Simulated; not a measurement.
# Ni7IrW2, PBE: a self-consistent calculation at fixed positions

Program: an electronic-structure code (development build), plane waves with its own PAW datasets. The cell is a crystal's, with a point defect. It was generated, and needn't be a real material.

## Input

Lengths are in Å, energies in eV and positions fractional. Keys for the starting density, mixing and convergence are left out.

```yaml
crystal:
  lattice:
    - [-2.985234, 2.971353, 5.330039]
    - [2.871286, -3.014976, 1.738875]
    - [2.785814, 2.907693, 1.703699]
  atoms:
    - { symbol: Ni, position: [0.397488, 0.166195, 0.599933] }
    - { symbol: Ni, position: [0.887434, 0.705768, 0.60571] }
    - { symbol: Ir, position: [0.198501, 0.598177, 0.808395] }
    - { symbol: Ni, position: [0.695828, 0.116448, 0.791442] }
    - { symbol: Ni, position: [0.106632, 0.317502, 0.398976] }
    - { symbol: Ni, position: [0.59127, 0.788904, 0.365024] }
    - { symbol: Ni, position: [0.294347, 0.890516, 0.210255] }
    - { symbol: Ni, position: [0.772798, 0.39789, 0.222932] }
    - { symbol: W, position: [0.030362, 0.032681, 0.987062] }
    - { symbol: W, position: [0.502474, 0.48216, 0.998026] }
kpoints:
  mp_grid: { grid: [3, 4, 5], shift: [0.0, 0.5, 0.5] }
magnetization:
  spin_polarized: false
scf:
  occupations: { method: fermi_dirac }
  lower_state_search: "off"
hamiltonian:
  pseudopotentials: { kind: paw }
  xc: pbe
basis:
  ecutwfc: 420
```

## Result

- Free energy: -73583.1844 eV per cell, -7358.3184 eV per atom (its zero depends on the PAW datasets)
- Energy extrapolated to zero smearing: -73583.0245 eV per cell
- Valence electrons: 171
- k-points at the start of the run: 30
- Spin: not polarised

Electrons near each atom are the smooth valence density's integral over a sphere (radii in Å: Ni 1.38, Ir 1.40, W 1.40). The spheres may overlap, only waves up to 11 Å⁻¹ are summed, and the values aren't ionic charges.

| Atom | Electrons |
|---|---|
| Ni 1 | 18.29 |
| Ni 2 | 17.97 |
| Ir 3 | 16.49 |
| Ni 4 | 17.98 |
| Ni 5 | 18.21 |
| Ni 6 | 18.08 |
| Ni 7 | 18.23 |
| Ni 8 | 18.01 |
| W 9 | 12.75 |
| W 10 | 12.70 |

Long-wave Fourier components of the smooth valence density, as its integral over the cell times exp(-iG·r), in electrons:

| h k l | d, Å | Re | Im |
|---|---|---|---|
| 1 0 0 | 6.098 | -4.88 | -0.33 |
| 0 1 0 | 4.243 | 1.37 | -3.10 |
| 1 -1 0 | 4.172 | -10.9 | -5.70 |
| 1 0 1 | 4.134 | -3.31 | 2.35 |
| 0 0 1 | 4.050 | -12.9 | -4.67 |
| 0 1 1 | 3.307 | 5.22 | 4.33 |
| 1 1 0 | 3.051 | -11.9 | -7.22 |
| 2 0 0 | 3.049 | -14.5 | -5.79 |
| 2 0 1 | 3.017 | -15.9 | -2.68 |
| 2 -1 0 | 2.973 | 7.70 | 1.70 |
| 1 1 1 | 2.962 | -9.03 | -2.68 |
| 1 -1 1 | 2.960 | -2.99 | 2.12 |
| 1 0 -1 | 2.921 | 1.95 | -3.61 |
| 1 -1 -1 | 2.855 | -11.9 | -0.40 |

This state isn't known to be the ground state.
